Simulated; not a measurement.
# CdC2O6, a composed functional: a self-consistent calculation at fixed positions

Program: an electronic-structure code (development build), plane waves with its own PAW datasets. The cell is a known structure type with other elements put in, at an estimated volume. It was generated, and needn't be a real material.

## Input

Lengths are in Å, energies in eV and positions fractional. Keys for the starting density, mixing and convergence are left out.

```yaml
crystal:
  lattice:
    - [4.363123, 0.0, 0.0]
    - [-2.181561, 3.778577, 0.0]
    - [0.0, 0.0, 4.398466]
  atoms:
    - { symbol: Cd, position: [0.0, 0.0, 0.0] }
    - { symbol: C, position: [0.3333, 0.6667, 0.5] }
    - { symbol: C, position: [0.6667, 0.3333, 0.5] }
    - { symbol: O, position: [0.6243, 0.0, 0.2913] }
    - { symbol: O, position: [0.0, 0.6243, 0.2913] }
    - { symbol: O, position: [0.3757, 0.3757, 0.2913] }
    - { symbol: O, position: [0.0, 0.3757, 0.7087] }
    - { symbol: O, position: [0.3757, 0.0, 0.7087] }
    - { symbol: O, position: [0.6243, 0.6243, 0.7087] }
kpoints:
  mp_grid: { grid: [3, 3, 3], shift: [0, 0, 0] }
magnetization:
  spin_polarized: false
scf:
  occupations: { method: fermi_dirac }
hamiltonian:
  pseudopotentials: { kind: paw }
  xc:
    exchange: pbe
    correlation: pbe
    exx: { coeff: 0.367, omega: 0.177 }
basis:
  ecutwfc: 420
```

## Result

The hybrid ran on the mesh above. Its free energy and density were then corrected to a 5×5×4 mesh, by adding the change that a PBE run showed between the two meshes.

- Free energy: -12142.4494 eV per cell, -1349.1610 eV per atom (its zero depends on the PAW datasets)
- Valence electrons: 64
- k-points at the start of the run: 10
- Spin: not polarised

Electrons near each atom are the smooth valence density's integral over a sphere (radii in Å: Cd 1.40, C 1.06, O 0.95). The spheres may overlap, only waves up to 11 Å⁻¹ are summed, and the values aren't ionic charges.

| Atom | Electrons |
|---|---|
| Cd 1 | 19.19 |
| C 2 | 4.02 |
| C 3 | 4.02 |
| O 4 | 5.72 |
| O 5 | 5.72 |
| O 6 | 5.72 |
| O 7 | 5.72 |
| O 8 | 5.72 |
| O 9 | 5.72 |

Long-wave Fourier components of the smooth valence density, as its integral over the cell times exp(-iG·r), in electrons:

| h k l | d, Å | Re | Im |
|---|---|---|---|
| 0 0 1 | 4.399 | 2.70 | 0.00 |
| 0 1 0 | 3.779 | 8.63 | 0.00 |
| 1 0 0 | 3.779 | 8.63 | 0.00 |
| 1 -1 0 | 3.779 | 8.63 | 0.00 |
| 0 1 1 | 2.866 | 15.6 | 0.00 |
| 0 1 -1 | 2.866 | 15.6 | 0.00 |
| 1 0 1 | 2.866 | 15.6 | 0.00 |
| 1 0 -1 | 2.866 | 15.6 | 0.00 |
| 1 -1 1 | 2.866 | 15.6 | 0.00 |
| 1 -1 -1 | 2.866 | 15.6 | 0.00 |
| 0 0 2 | 2.199 | -4.72 | 0.00 |
| 1 1 0 | 2.182 | 3.18 | 0.00 |
| 2 -1 0 | 2.182 | 3.18 | 0.00 |
| 1 -2 0 | 2.182 | 3.18 | 0.00 |

This state isn't known to be the ground state.
